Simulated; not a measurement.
# Lu4N12C6, a composed functional: a self-consistent calculation at fixed positions

Program: an electronic-structure code (development build), plane waves with its own PAW datasets. The cell is disordered. It was generated, and needn't be a real material.

## Input

Lengths are in Å, energies in eV and positions fractional. Keys for the starting density, mixing and convergence are left out.

```yaml
crystal:
  lattice:
    - [6.409497, -1.679156, 0.887987]
    - [1.00129, 7.218471, 0.592196]
    - [1.387959, -0.094541, 7.235316]
  atoms:
    - { symbol: Lu, position: [0.08045, 0.177383, 0.054437] }
    - { symbol: Lu, position: [0.595557, 0.800104, 0.745292] }
    - { symbol: Lu, position: [0.527561, 0.497122, 0.183567] }
    - { symbol: Lu, position: [0.491012, 0.995172, 0.210497] }
    - { symbol: "N", position: [0.800553, 0.368879, 0.373774] }
    - { symbol: "N", position: [0.095759, 0.289194, 0.450084] }
    - { symbol: "N", position: [0.76668, 0.211202, 0.861839] }
    - { symbol: "N", position: [0.4941, 0.482666, 0.578781] }
    - { symbol: "N", position: [0.957062, 0.454678, 0.838486] }
    - { symbol: "N", position: [0.342391, 0.694412, 0.515381] }
    - { symbol: "N", position: [0.101774, 0.803117, 0.211737] }
    - { symbol: "N", position: [0.843993, 0.808295, 0.129215] }
    - { symbol: "N", position: [0.782258, 0.648399, 0.394298] }
    - { symbol: "N", position: [0.249113, 0.271322, 0.64757] }
    - { symbol: "N", position: [0.082686, 0.850854, 0.872146] }
    - { symbol: "N", position: [0.089128, 0.527917, 0.290329] }
    - { symbol: C, position: [0.587647, 0.244352, 0.680493] }
    - { symbol: C, position: [0.009235, 0.594562, 0.048649] }
    - { symbol: C, position: [0.76682, 0.086663, 0.428451] }
    - { symbol: C, position: [0.888929, 0.466307, 0.590092] }
    - { symbol: C, position: [0.13844, 0.009583, 0.552101] }
    - { symbol: C, position: [0.017303, 0.746748, 0.507838] }
kpoints:
  mp_grid: { grid: [3, 3, 3], shift: [0.5, 0.0, 0.0] }
magnetization:
  spin_polarized: false
scf:
  occupations: { method: fermi_dirac, width: 0.0679 }
  lower_state_search: "off"
hamiltonian:
  pseudopotentials: { kind: paw }
  xc: { exchange: r2scan, correlation: pbesol }
basis:
  ecutwfc: 500
```

## Result

- Free energy: -65099.2766 eV per cell, -2959.0580 eV per atom (its zero depends on the PAW datasets)
- Energy extrapolated to zero smearing: -65099.1780 eV per cell
- Valence electrons: 184
- k-points at the start of the run: 14
- Spin: not polarised

Electrons near each atom are the smooth valence density's integral over a sphere (radii in Å: Lu 1.40, N 1.02, C 1.06). The spheres may overlap, only waves up to 11 Å⁻¹ are summed, and the values aren't ionic charges.

| Atom | Electrons |
|---|---|
| Lu 1 | 22.45 |
| Lu 2 | 22.44 |
| Lu 3 | 22.49 |
| Lu 4 | 22.55 |
| N 5 | 4.38 |
| N 6 | 4.31 |
| N 7 | 4.35 |
| N 8 | 4.34 |
| N 9 | 4.33 |
| N 10 | 4.32 |
| N 11 | 4.38 |
| N 12 | 4.39 |
| N 13 | 4.35 |
| N 14 | 4.26 |
| N 15 | 4.29 |
| N 16 | 4.37 |
| C 17 | 3.01 |
| C 18 | 3.09 |
| C 19 | 3.16 |
| C 20 | 3.08 |
| C 21 | 3.00 |
| C 22 | 3.11 |

Long-wave Fourier components of the smooth valence density, as its integral over the cell times exp(-iG·r), in electrons:

| h k l | d, Å | Re | Im |
|---|---|---|---|
| 0 1 0 | 7.205 | 1.63 | 3.30 |
| 0 0 1 | 6.932 | 13.1 | -26.5 |
| 1 0 0 | 6.281 | -16.0 | 8.38 |
| 1 0 1 | 5.669 | -0.92 | 2.99 |
| 0 1 1 | 5.366 | 1.18 | -8.16 |
| 1 -1 0 | 5.110 | 13.4 | 16.3 |
| 0 1 -1 | 4.692 | 24.6 | -14.4 |
| 1 -1 1 | 4.499 | -5.47 | 6.54 |
| 1 1 0 | 4.431 | -14.2 | -31.8 |
| 1 1 1 | 4.413 | 4.88 | -20.1 |
| 1 0 -1 | 4.043 | 17.4 | -11.8 |
| 1 -1 -1 | 3.812 | 30.1 | 2.37 |
| 0 2 0 | 3.603 | 1.85 | 2.17 |
| 1 0 2 | 3.569 | 42.3 | 3.14 |

This state isn't known to be the ground state.
